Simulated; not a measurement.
# Bi2Ba2S8B2, PBE: a self-consistent calculation at fixed positions

Program: an electronic-structure code (development build), plane waves with its own PAW datasets. The cell is strained, with displaced atoms. It was generated, and needn't be a real material.

## Input

Lengths are in Å, energies in eV and positions fractional. Keys for the starting density, mixing and convergence are left out.

```yaml
crystal:
  lattice:
    - [-0.029126, 6.393731, -0.061627]
    - [7.80133, -3.231815, -0.174423]
    - [1.78256, 0.065972, -7.573101]
  atoms:
    - { symbol: Bi, position: [0.46772, 0.919567, 0.260915] }
    - { symbol: Bi, position: [0.547835, 0.105387, 0.738422] }
    - { symbol: Ba, position: [0.805317, 0.632447, 0.724769] }
    - { symbol: Ba, position: [0.173173, 0.354806, 0.31625] }
    - { symbol: S, position: [0.344772, 0.691528, 0.540813] }
    - { symbol: S, position: [0.64779, 0.302616, 0.464733] }
    - { symbol: S, position: [0.962602, 0.93333, 0.307511] }
    - { symbol: S, position: [0.046903, 0.08141, 0.667995] }
    - { symbol: S, position: [0.624238, 0.71363, 0.069342] }
    - { symbol: S, position: [0.880193, 0.269863, 0.939838] }
    - { symbol: S, position: [0.379315, 0.270708, 0.915275] }
    - { symbol: S, position: [0.112696, 0.727291, 0.062683] }
    - { symbol: B, position: [0.893762, 0.793219, 0.131998] }
    - { symbol: B, position: [0.093772, 0.218154, 0.832954] }
kpoints:
  mp_grid: { grid: [3, 3, 3], shift: [0.5, 0.0, 0.5] }
magnetization:
  spin_polarized: false
scf:
  occupations: { method: fermi_dirac }
  lower_state_search: "off"
hamiltonian:
  pseudopotentials: { kind: paw }
  xc: pbe
basis:
  ecutwfc: 420
```

## Result

- Free energy: -44232.6813 eV per cell, -3159.4772 eV per atom (its zero depends on the PAW datasets)
- Energy extrapolated to zero smearing: -44232.6812 eV per cell
- Valence electrons: 104
- k-points at the start of the run: 14
- Spin: not polarised

Electrons near each atom are the smooth valence density's integral over a sphere (radii in Å: Bi 1.40, Ba 1.40, S 1.32, B 1.15). The spheres may overlap, only waves up to 11 Å⁻¹ are summed, and the values aren't ionic charges.

| Atom | Electrons |
|---|---|
| Bi 1 | 12.63 |
| Bi 2 | 12.82 |
| Ba 3 | 7.30 |
| Ba 4 | 7.31 |
| S 5 | 5.28 |
| S 6 | 5.41 |
| S 7 | 5.33 |
| S 8 | 5.44 |
| S 9 | 5.57 |
| S 10 | 5.46 |
| S 11 | 5.47 |
| S 12 | 5.46 |
| B 13 | 3.31 |
| B 14 | 3.14 |

Long-wave Fourier components of the smooth valence density, as the integral over the cell of the density times exp(-iG·r), in electrons:

| h k l | d, Å | Re | Im |
|---|---|---|---|
| 0 1 0 | 7.532 | 15.4 | -2.72 |
| 0 0 1 | 7.522 | 0.95 | 1.13 |
| 0 1 1 | 6.166 | 15.5 | 0.47 |
| 1 -1 0 | 5.913 | -8.68 | -0.71 |
| 1 0 0 | 5.856 | -10.0 | 1.52 |
| 1 0 1 | 4.908 | -6.00 | 1.40 |
| 1 -1 -1 | 4.846 | -9.27 | -2.44 |
| 0 1 -1 | 4.752 | -16.8 | 4.32 |
| 1 -1 1 | 4.474 | 14.9 | -1.41 |
| 1 0 -1 | 4.379 | 12.8 | 2.84 |
| 1 -2 0 | 3.975 | -11.0 | -1.39 |
| 1 1 0 | 3.923 | -11.2 | 0.48 |
| 1 -2 -1 | 3.827 | -13.1 | -1.98 |
| 1 1 1 | 3.825 | -11.0 | 1.19 |

This state isn't known to be the ground state.
